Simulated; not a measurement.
# WRb2Br6, LDA +U: a self-consistent calculation at fixed positions

Program: an electronic-structure code (development build), plane waves with its own PAW datasets. The cell is a known structure type with other elements put in, at an estimated volume. It was generated, and needn't be a real material.

## Input

Lengths are in Å, energies in eV and positions fractional. Keys for the starting density, mixing and convergence are left out.

```yaml
crystal:
  lattice:
    - [0.0, 5.44268216, 5.44268216]
    - [5.44268216, 0.0, 5.44268216]
    - [5.44268216, 5.44268216, 0.0]
  atoms:
    - { symbol: W, position: [0.0, 0.0, 0.0], spin: 2.0 }
    - { symbol: Rb, position: [0.25, 0.25, 0.25] }
    - { symbol: Rb, position: [0.75, 0.75, 0.75] }
    - { symbol: Br, position: [0.76341037, 0.23658963, 0.23658963] }
    - { symbol: Br, position: [0.23658963, 0.76341037, 0.76341037] }
    - { symbol: Br, position: [0.23658963, 0.76341037, 0.23658963] }
    - { symbol: Br, position: [0.76341037, 0.23658963, 0.76341037] }
    - { symbol: Br, position: [0.23658963, 0.23658963, 0.76341037] }
    - { symbol: Br, position: [0.76341037, 0.76341037, 0.23658963] }
kpoints:
  mp_grid: { grid: [3, 3, 3], shift: [0.0, 0.0, 0.0] }
magnetization:
  spin_polarized: true
scf:
  occupations: { method: fermi_dirac, width: 0.0608 }
hamiltonian:
  pseudopotentials: { kind: paw }
  xc: lda
  hubbard:
    projectors: all-electron-ortho-atomic
    sites: [{ species: W, l: d, u_eff: 1.05 }]
basis:
  ecutwfc: 420
```

## Result

- Free energy: -32642.2724 eV per cell, -3626.9192 eV per atom (its zero depends on the PAW datasets)
- Energy extrapolated to zero smearing: -32642.2371 eV per cell
- Valence electrons: 74
- k-points at the start of the run: 4
- Spin: collinear
- Total spin moment of the cell: about 2.0 μB

Electrons near each atom are the smooth valence density's integral over a sphere (radii in Å: W 1.40, Rb 1.40, Br 1.40). The spheres may overlap, only waves up to 11 Å⁻¹ are summed, and the values aren't ionic charges. The spin moments are the program's own, from other spheres that don't overlap.

| Atom | Electrons | Spin moment, μB |
|---|---|---|
| W 1 | 12.17 | 1.33 |
| Rb 2 | 7.41 | 0.01 |
| Rb 3 | 7.41 | 0.01 |
| Br 4 | 6.07 | 0.00 |
| Br 5 | 6.07 | 0.00 |
| Br 6 | 6.07 | 0.00 |
| Br 7 | 6.07 | 0.00 |
| Br 8 | 6.07 | 0.00 |
| Br 9 | 6.07 | 0.00 |

Eigenvalues of the Hubbard occupation matrices (spin up; spin down):

- W 1 5d: 0.43 0.43 0.78 0.78 0.78; 0.20 0.20 0.20 0.39 0.39

Long-wave Fourier components of the smooth valence density, as its integral over the cell times exp(-iG·r), in electrons:

| h k l | d, Å | Re | Im |
|---|---|---|---|
| 0 1 0 | 6.285 | 14.6 | 0.00 |
| 1 0 0 | 6.285 | 14.6 | 0.00 |
| 0 0 1 | 6.285 | 14.6 | 0.00 |
| 1 1 1 | 6.285 | 14.6 | 0.00 |
| 0 1 1 | 5.443 | 8.53 | 0.00 |
| 1 0 1 | 5.443 | 8.53 | 0.00 |
| 1 1 0 | 5.443 | 8.53 | 0.00 |
| 0 1 -1 | 3.849 | 11.8 | 0.00 |
| 1 0 -1 | 3.849 | 11.8 | 0.00 |
| 1 1 2 | 3.849 | 11.8 | 0.00 |
| 1 2 1 | 3.849 | 11.8 | 0.00 |
| 1 -1 0 | 3.849 | 11.8 | 0.00 |
| 2 1 1 | 3.849 | 11.8 | 0.00 |
| 0 2 1 | 3.282 | 7.36 | 0.00 |

This state isn't known to be the ground state.
